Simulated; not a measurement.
# Au3In3La3, PBE: a self-consistent calculation at fixed positions

Program: an electronic-structure code (development build), plane waves with its own PAW datasets. The cell matches entry 1510189 of the Crystallography Open Database, at 1.028 times its volume per atom.

## Input

Lengths are in Å, energies in eV and positions fractional. Keys for the starting density, mixing and convergence are left out.

```yaml
crystal:
  lattice:
    - [7.797281, 0.0, 0.0]
    - [-3.89864, 6.752645, 0.0]
    - [0.0, 0.0, 4.354247]
  atoms:
    - { symbol: Au, position: [0.0, 0.0, 0.5] }
    - { symbol: In, position: [0.245, 0.0, 0.0] }
    - { symbol: In, position: [0.755, 0.755, 0.0] }
    - { symbol: In, position: [0.0, 0.245, 0.0] }
    - { symbol: Au, position: [0.3333, 0.6667, 0.0] }
    - { symbol: Au, position: [0.6667, 0.3333, 0.0] }
    - { symbol: La, position: [0.585, 0.0, 0.5] }
    - { symbol: La, position: [0.415, 0.415, 0.5] }
    - { symbol: La, position: [0.0, 0.585, 0.5] }
kpoints:
  mp_grid: { grid: [3, 3, 4], shift: [0.0, 0.0, 0.5] }
magnetization:
  spin_polarized: false
scf:
  occupations: { method: fermi_dirac }
  lower_state_search: "off"
hamiltonian:
  pseudopotentials: { kind: paw }
  xc: pbe
basis:
  ecutwfc: 420
```

## Result

- Free energy: -74998.8226 eV per cell, -8333.2025 eV per atom (its zero depends on the PAW datasets)
- Energy extrapolated to zero smearing: -74998.7505 eV per cell
- Valence electrons: 129
- k-points at the start of the run: 8
- Spin: not polarised

Electrons near each atom are the smooth valence density's integral over a sphere (radii in Å: Au 1.40, In 1.40, La 1.40). The spheres may overlap, only waves up to 11 Å⁻¹ are summed, and the values aren't ionic charges.

| Atom | Electrons |
|---|---|
| Au 1 | 17.90 |
| In 2 | 11.50 |
| In 3 | 11.50 |
| In 4 | 11.50 |
| Au 5 | 17.89 |
| Au 6 | 17.89 |
| La 7 | 8.19 |
| La 8 | 8.19 |
| La 9 | 8.19 |

Long-wave Fourier components of the smooth valence density, as its integral over the cell times exp(-iG·r), in electrons:

| h k l | d, Å | Re | Im |
|---|---|---|---|
| 1 0 0 | 6.753 | 5.91 | 0.00 |
| 0 1 0 | 6.753 | 5.91 | 0.00 |
| 1 -1 0 | 6.753 | 5.89 | 0.00 |
| 0 0 1 | 4.354 | 24.9 | 0.00 |
| 1 1 0 | 3.899 | 26.7 | -6.90 |
| 1 -2 0 | 3.899 | 26.7 | -6.90 |
| 2 -1 0 | 3.899 | 26.7 | 6.90 |
| 0 1 1 | 3.659 | -14.1 | 0.00 |
| 0 1 -1 | 3.659 | -14.1 | 0.00 |
| 1 0 1 | 3.659 | -14.1 | 0.00 |
| 1 0 -1 | 3.659 | -14.1 | 0.00 |
| 1 -1 1 | 3.659 | -14.1 | 0.00 |
| 1 -1 -1 | 3.659 | -14.1 | 0.00 |
| 2 0 0 | 3.376 | 0.99 | 0.00 |

This state isn't known to be the ground state.
